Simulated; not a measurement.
# TbSb, PBE: a self-consistent calculation at fixed positions

Program: an electronic-structure code (development build), plane waves with its own PAW datasets. The cell is a known structure type with other elements put in, then strained and with its atoms displaced. It was generated, and needn't be a real material.

## Input

Lengths are in Å, energies in eV and positions fractional. Keys for the starting density, mixing and convergence are left out.

```yaml
crystal:
  lattice:
    - [0.002649, 3.081993, 3.107949]
    - [3.123073, -0.048541, 3.159138]
    - [3.049332, 3.059441, 0.0252]
  atoms:
    - { symbol: Tb, position: [0.978266, 0.989737, 0.98809] }
    - { symbol: Sb, position: [0.583306, 0.449326, 0.567548] }
kpoints:
  mp_grid: { grid: [5, 5, 5], shift: [0.0, 0.0, 0.5] }
magnetization:
  spin_polarized: false
scf:
  occupations: { method: fermi_dirac }
  lower_state_search: "off"
hamiltonian:
  pseudopotentials: { kind: paw }
  xc: pbe
basis:
  ecutwfc: 420
```

## Result

- Free energy: -16424.1072 eV per cell, -8212.0536 eV per atom (its zero depends on the PAW datasets)
- Energy extrapolated to zero smearing: -16423.7008 eV per cell
- Valence electrons: 34
- k-points at the start of the run: 63
- Spin: not polarised

Electrons near each atom are the smooth valence density's integral over a sphere (radii in Å: Tb 1.40, Sb 1.40). The spheres may overlap, only waves up to 11 Å⁻¹ are summed, and the values aren't ionic charges.

| Atom | Electrons |
|---|---|
| Tb 1 | 16.98 |
| Sb 2 | 13.38 |

Long-wave Fourier components of the smooth valence density, as its integral over the cell times exp(-iG·r), in electrons:

| h k l | d, Å | Re | Im |
|---|---|---|---|
| 0 1 0 | 3.647 | 3.41 | -2.40 |
| 1 1 1 | 3.571 | 4.35 | 9.63 |
| 1 0 0 | 3.568 | 4.14 | 6.92 |
| 0 0 1 | 3.532 | 3.75 | 5.17 |
| 1 1 0 | 3.120 | 20.7 | 0.50 |
| 1 0 1 | 3.094 | 16.8 | -4.93 |
| 0 1 1 | 3.084 | 20.8 | 0.67 |
| 1 2 1 | 2.221 | 14.6 | 0.94 |
| 1 -1 0 | 2.210 | 13.0 | -4.21 |
| 0 1 -1 | 2.206 | 13.5 | 4.30 |
| 2 1 1 | 2.188 | 10.5 | -2.42 |
| 1 0 -1 | 2.167 | 14.9 | -0.10 |
| 1 1 2 | 2.160 | 11.1 | -2.59 |
| 1 2 0 | 1.899 | 1.60 | 1.22 |

This state isn't known to be the ground state.
